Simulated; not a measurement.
# Tl4F8O2Se2, PBEsol: a self-consistent calculation at fixed positions

Program: an electronic-structure code (development build), plane waves with its own PAW datasets. The cell is a known structure type with other elements put in, at an estimated volume, with no exact symmetry. It was generated, and needn't be a real material.

## Input

Lengths are in Å, energies in eV and positions fractional. Keys for the starting density, mixing and convergence are left out.

```yaml
crystal:
  lattice:
    - [6.24651459, 0.26297396, 0.07760177]
    - [2.83572548, -6.63372313, -0.17400874]
    - [-0.08311814, -0.20846877, -6.51160478]
  atoms:
    - { symbol: Tl, position: [0.568159, 0.862076, 0.748205] }
    - { symbol: Tl, position: [0.434986, 0.135421, 0.233494] }
    - { symbol: F, position: [0.120614, 0.233165, 0.940494] }
    - { symbol: F, position: [0.894635, 0.766304, 0.460925] }
    - { symbol: F, position: [0.320496, 0.782585, 0.04642] }
    - { symbol: F, position: [0.666342, 0.229302, 0.555092] }
    - { symbol: F, position: [0.865234, 0.80402, 0.050625] }
    - { symbol: F, position: [0.125343, 0.205863, 0.557154] }
    - { symbol: F, position: [0.661973, 0.220316, 0.9559] }
    - { symbol: F, position: [0.336088, 0.777358, 0.445859] }
    - { symbol: Tl, position: [0.243107, 0.518405, 0.73757] }
    - { symbol: Tl, position: [0.756598, 0.486227, 0.252389] }
    - { symbol: O, position: [0.789702, 0.437237, 0.751686] }
    - { symbol: O, position: [0.230106, 0.533171, 0.245701] }
    - { symbol: Se, position: [0.896014, 0.207389, 0.740245] }
    - { symbol: Se, position: [0.105097, 0.798688, 0.254574] }
kpoints:
  mp_grid: { grid: [3, 3, 3], shift: [0.0, 0.5, 0.5] }
magnetization:
  spin_polarized: false
scf:
  occupations: { method: gaussian, width: 0.0169 }
  lower_state_search: "off"
hamiltonian:
  pseudopotentials: { kind: paw }
  xc: pbesol
basis:
  ecutwfc: 420
```

## Result

- Free energy: -63552.4681 eV per cell, -3972.0293 eV per atom (its zero depends on the PAW datasets)
- Energy extrapolated to zero smearing: -63552.4681 eV per cell
- Valence electrons: 152
- k-points at the start of the run: 14
- Spin: not polarised

Electrons near each atom are the smooth valence density's integral over a sphere (radii in Å: Tl 1.40, F 0.96, O 0.95, Se 1.40). The spheres may overlap, only waves up to 11 Å⁻¹ are summed, and the values aren't ionic charges.

| Atom | Electrons |
|---|---|
| Tl 1 | 11.12 |
| Tl 2 | 11.13 |
| F 3 | 6.69 |
| F 4 | 6.67 |
| F 5 | 6.68 |
| F 6 | 6.73 |
| F 7 | 6.67 |
| F 8 | 6.69 |
| F 9 | 6.68 |
| F 10 | 6.72 |
| Tl 11 | 11.11 |
| Tl 12 | 11.10 |
| O 13 | 5.88 |
| O 14 | 5.58 |
| Se 15 | 16.86 |
| Se 16 | 15.88 |

Long-wave Fourier components of the smooth valence density, as its integral over the cell times exp(-iG·r), in electrons:

| h k l | d, Å | Re | Im |
|---|---|---|---|
| 0 1 0 | 6.737 | -0.40 | -0.98 |
| 0 0 1 | 6.501 | -0.90 | 1.03 |
| 1 0 0 | 5.842 | 11.6 | -0.53 |
| 1 1 0 | 5.482 | 12.1 | 0.15 |
| 0 1 1 | 4.830 | 29.3 | -1.48 |
| 0 1 -1 | 4.540 | -25.2 | -0.87 |
| 1 0 -1 | 4.450 | 13.9 | -0.97 |
| 1 0 1 | 4.248 | -18.0 | 1.74 |
| 1 1 1 | 4.205 | 14.6 | 0.93 |
| 1 1 -1 | 4.178 | -18.3 | 1.99 |
| 1 -1 0 | 3.796 | -23.7 | 0.01 |
| 1 2 0 | 3.507 | -22.4 | 0.58 |
| 1 -1 -1 | 3.376 | 44.6 | 1.49 |
| 0 2 0 | 3.369 | -40.1 | 2.86 |

This state isn't known to be the ground state.
